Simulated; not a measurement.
# C8Pt4Rb8As, RPBE: a self-consistent calculation at fixed positions

Program: an electronic-structure code (development build), plane waves with its own PAW datasets. The cell is a crystal's, with a point defect. It was generated, and needn't be a real material.

## Input

Lengths are in Å, energies in eV and positions fractional. Keys for the starting density, mixing and convergence are left out.

```yaml
crystal:
  lattice:
    - [8.370455, 4.708401, 0.004017]
    - [-2.70018, 4.552566, -0.007565]
    - [5.546588, 0.067425, 10.809631]
  atoms:
    - { symbol: C, position: [0.419101, 0.593378, 0.181567] }
    - { symbol: C, position: [0.147979, 0.818298, 0.696083] }
    - { symbol: C, position: [0.908343, 0.093735, 0.184443] }
    - { symbol: C, position: [0.663457, 0.366721, 0.687062] }
    - { symbol: C, position: [0.34362, 0.655234, 0.289353] }
    - { symbol: C, position: [0.095613, 0.894475, 0.809357] }
    - { symbol: C, position: [0.844728, 0.149915, 0.311046] }
    - { symbol: C, position: [0.569418, 0.436515, 0.826013] }
    - { symbol: Pt, position: [0.003621, 0.020712, 0.994689] }
    - { symbol: Pt, position: [0.498181, 0.513036, 0.998392] }
    - { symbol: Pt, position: [0.235295, 0.762814, 0.507833] }
    - { symbol: Pt, position: [0.743861, 0.258021, 0.503568] }
    - { symbol: Rb, position: [0.089752, 0.594993, 0.13716] }
    - { symbol: Rb, position: [0.602014, 0.058572, 0.142528] }
    - { symbol: Rb, position: [0.355069, 0.319869, 0.647189] }
    - { symbol: Rb, position: [0.847261, 0.790531, 0.646369] }
    - { symbol: Rb, position: [0.152501, 0.192714, 0.370418] }
    - { symbol: Rb, position: [0.629163, 0.664871, 0.380177] }
    - { symbol: Rb, position: [0.41384, 0.916366, 0.855256] }
    - { symbol: Rb, position: [0.899854, 0.4446, 0.868624] }
    - { symbol: As, position: [0.08678, 0.100052, 0.58702] }
kpoints:
  mp_grid: { grid: [2, 4, 2], shift: [0.0, 0.5, 0.5] }
magnetization:
  spin_polarized: false
scf:
  occupations: { method: methfessel_paxton, width: 0.2535 }
  lower_state_search: "off"
hamiltonian:
  pseudopotentials: { kind: paw }
  xc: rpbe
basis:
  ecutwfc: 420
```

## Result

- Free energy: -83214.1340 eV per cell, -3962.5778 eV per atom (its zero depends on the PAW datasets)
- Energy extrapolated to zero smearing: -83214.1272 eV per cell
- Valence electrons: 191
- k-points at the start of the run: 8
- Spin: not polarised

Electrons near each atom are the smooth valence density's integral over a sphere (radii in Å: C 1.06, Pt 1.40, Rb 1.40, As 1.40). The spheres may overlap, only waves up to 11 Å⁻¹ are summed, and the values aren't ionic charges.

| Atom | Electrons |
|---|---|
| C 1 | 4.55 |
| C 2 | 4.38 |
| C 3 | 4.03 |
| C 4 | 3.81 |
| C 5 | 4.36 |
| C 6 | 4.39 |
| C 7 | 4.00 |
| C 8 | 3.96 |
| Pt 9 | 17.17 |
| Pt 10 | 17.40 |
| Pt 11 | 17.33 |
| Pt 12 | 17.14 |
| Rb 13 | 7.48 |
| Rb 14 | 7.48 |
| Rb 15 | 7.51 |
| Rb 16 | 7.56 |
| Rb 17 | 7.58 |
| Rb 18 | 7.48 |
| Rb 19 | 7.49 |
| Rb 20 | 7.50 |
| As 21 | 14.69 |

Long-wave Fourier components of the smooth valence density, as its integral over the cell times exp(-iG·r), in electrons:

| h k l | d, Å | Re | Im |
|---|---|---|---|
| 0 0 1 | 10.804 | -11.7 | 10.8 |
| 1 0 1 | 8.777 | -6.50 | 12.4 |
| 1 0 0 | 8.771 | 11.8 | -7.38 |
| 1 0 2 | 5.764 | 0.31 | -12.3 |
| 1 0 -1 | 5.759 | -13.8 | -0.64 |
| 0 0 2 | 5.402 | 39.4 | -12.6 |
| 0 1 -1 | 5.143 | -10.3 | 4.03 |
| 0 1 0 | 5.136 | 7.58 | -4.88 |
| 2 0 1 | 4.801 | 59.8 | 17.0 |
| 1 -1 1 | 4.680 | 48.5 | 13.3 |
| 1 1 0 | 4.590 | 64.1 | -15.3 |
| 2 0 2 | 4.388 | -6.11 | -12.4 |
| 2 0 0 | 4.386 | 10.5 | -14.9 |
| 1 -1 2 | 4.299 | 5.44 | -6.87 |

This state isn't known to be the ground state.
